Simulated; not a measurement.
# Sb4Os2YCs3F6, PBE: a self-consistent calculation at fixed positions

Program: an electronic-structure code (development build), plane waves with its own PAW datasets. The cell is a stack of two films. It was generated, and needn't be a real material.

## Input

Lengths are in Å, energies in eV and positions fractional. Keys for the starting density, mixing and convergence are left out.

```yaml
crystal:
  lattice:
    - [6.671103, 0.159974, 0.107265]
    - [0.160772, 6.717511, 0.109286]
    - [0.13814, 0.140044, 8.477408]
  atoms:
    - { symbol: Sb, position: [0.969593, 0.372835, 0.210272] }
    - { symbol: Sb, position: [0.248454, 0.096926, 0.101218] }
    - { symbol: Sb, position: [0.756885, 0.874116, 0.212634] }
    - { symbol: Sb, position: [0.46953, 0.601373, 0.097678] }
    - { symbol: Os, position: [0.613765, 0.236024, 0.15747] }
    - { symbol: Os, position: [0.11239, 0.732511, 0.16177] }
    - { symbol: "Y", position: [0.568646, 0.392039, 0.832636] }
    - { symbol: Cs, position: [0.06926, 0.884415, 0.825574] }
    - { symbol: F, position: [0.564768, 0.67926, 0.832249] }
    - { symbol: F, position: [0.85447, 0.390865, 0.839408] }
    - { symbol: F, position: [0.575705, 0.098516, 0.830407] }
    - { symbol: F, position: [0.282881, 0.382085, 0.828195] }
    - { symbol: F, position: [0.56737, 0.389413, 0.588071] }
    - { symbol: F, position: [0.064842, 0.888435, 0.496513] }
    - { symbol: Cs, position: [0.074572, 0.392063, 0.541448] }
    - { symbol: Cs, position: [0.566289, 0.891166, 0.55123] }
kpoints:
  mp_grid: { grid: [3, 3, 2], shift: [0.0, 0.0, 0.5] }
magnetization:
  spin_polarized: false
scf:
  occupations: { method: methfessel_paxton, width: 0.0901 }
  lower_state_search: "off"
hamiltonian:
  pseudopotentials: { kind: paw }
  xc: pbe
basis:
  ecutwfc: 420
```

## Result

- Free energy: -74419.3018 eV per cell, -4651.2064 eV per atom (its zero depends on the PAW datasets)
- Energy extrapolated to zero smearing: -74419.3006 eV per cell
- Valence electrons: 172
- k-points at the start of the run: 9
- Spin: not polarised

Electrons near each atom are the smooth valence density's integral over a sphere (radii in Å: Sb 1.40, Os 1.40, Y 1.40, Cs 1.40, F 0.96). The spheres may overlap, only waves up to 11 Å⁻¹ are summed, and the values aren't ionic charges.

| Atom | Electrons |
|---|---|
| Sb 1 | 13.22 |
| Sb 2 | 13.17 |
| Sb 3 | 13.23 |
| Sb 4 | 13.24 |
| Os 5 | 14.79 |
| Os 6 | 14.86 |
| Y 7 | 10.23 |
| Cs 8 | 6.74 |
| F 9 | 6.79 |
| F 10 | 6.78 |
| F 11 | 6.76 |
| F 12 | 6.78 |
| F 13 | 6.71 |
| F 14 | 6.61 |
| Cs 15 | 6.72 |
| Cs 16 | 6.71 |

Long-wave Fourier components of the smooth valence density, as its integral over the cell times exp(-iG·r), in electrons:

| h k l | d, Å | Re | Im |
|---|---|---|---|
| 0 0 1 | 8.471 | 39.5 | -21.1 |
| 0 1 0 | 6.709 | -9.58 | -7.62 |
| 1 0 0 | 6.663 | -10.7 | 5.25 |
| 0 1 1 | 5.342 | 3.08 | -15.4 |
| 1 0 1 | 5.318 | -13.7 | -23.4 |
| 0 1 -1 | 5.180 | -14.7 | 5.80 |
| 1 0 -1 | 5.159 | -12.6 | 14.5 |
| 1 1 0 | 4.843 | 12.9 | 7.91 |
| 1 -1 0 | 4.620 | -0.57 | -11.9 |
| 1 1 1 | 4.289 | 13.6 | 3.52 |
| 0 0 2 | 4.236 | -24.6 | -31.9 |
| 1 1 -1 | 4.124 | 2.53 | -7.08 |
| 1 -1 -1 | 4.056 | -2.54 | -15.9 |
| 1 -1 1 | 4.056 | 5.15 | 3.25 |

This state isn't known to be the ground state.
